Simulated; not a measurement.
# Nb2Pd4, a composed functional: a self-consistent calculation at fixed positions

Program: an electronic-structure code (development build), plane waves with its own PAW datasets. The cell is disordered. It was generated, and needn't be a real material.

## Input

Lengths are in Å, energies in eV and positions fractional. Keys for the starting density, mixing and convergence are left out.

```yaml
crystal:
  lattice:
    - [5.443498, 0.63077, 0.078168]
    - [-0.686031, 4.45212, -0.594212]
    - [0.489914, 0.041395, 3.843587]
  atoms:
    - { symbol: Nb, position: [0.600732, 0.196967, 0.256549] }
    - { symbol: Nb, position: [0.148159, 0.823109, 0.913789] }
    - { symbol: Pd, position: [0.000325, 0.141489, 0.500359] }
    - { symbol: Pd, position: [0.324794, 0.321875, 0.829696] }
    - { symbol: Pd, position: [0.893444, 0.624571, 0.421741] }
    - { symbol: Pd, position: [0.639481, 0.672544, 0.972941] }
kpoints:
  mp_grid: { grid: [4, 4, 5], shift: [0.0, 0.0, 0.5] }
magnetization:
  spin_polarized: false
scf:
  occupations: { method: gaussian, width: 0.0152 }
  lower_state_search: "off"
hamiltonian:
  pseudopotentials: { kind: paw }
  xc: { exchange: { slater: 0.3, b88: 0.7 }, correlation: pbe }
basis:
  ecutwfc: 420
```

## Result

- Free energy: -36753.6894 eV per cell, -6125.6149 eV per atom (its zero depends on the PAW datasets)
- Energy extrapolated to zero smearing: -36753.6891 eV per cell
- Valence electrons: 98
- k-points at the start of the run: 42
- Spin: not polarised

Electrons near each atom are the smooth valence density's integral over a sphere (radii in Å: Nb 1.40, Pd 1.40). The spheres may overlap, only waves up to 11 Å⁻¹ are summed, and the values aren't ionic charges.

| Atom | Electrons |
|---|---|
| Nb 1 | 11.58 |
| Nb 2 | 11.68 |
| Pd 3 | 17.96 |
| Pd 4 | 18.00 |
| Pd 5 | 18.13 |
| Pd 6 | 17.92 |

Long-wave Fourier components of the smooth valence density, as its integral over the cell times exp(-iG·r), in electrons:

| h k l | d, Å | Re | Im |
|---|---|---|---|
| 1 0 0 | 5.425 | 8.61 | 5.53 |
| 0 1 0 | 4.499 | -7.12 | -1.70 |
| 0 0 1 | 3.801 | 1.21 | 3.69 |
| 1 -1 0 | 3.498 | 22.2 | -11.9 |
| 1 1 0 | 3.430 | -7.35 | -1.36 |
| 1 0 1 | 3.335 | -8.36 | -10.7 |
| 0 1 -1 | 3.117 | -7.30 | 14.9 |
| 1 0 -1 | 2.930 | -42.7 | -4.48 |
| 1 -1 1 | 2.863 | 1.82 | 14.5 |
| 0 1 1 | 2.729 | -3.02 | 9.34 |
| 2 0 0 | 2.712 | 5.07 | -3.04 |
| 1 1 -1 | 2.567 | 0.52 | 2.20 |
| 1 1 1 | 2.527 | 0.15 | 1.96 |
| 2 0 1 | 2.366 | -19.6 | -25.3 |

This state isn't known to be the ground state.
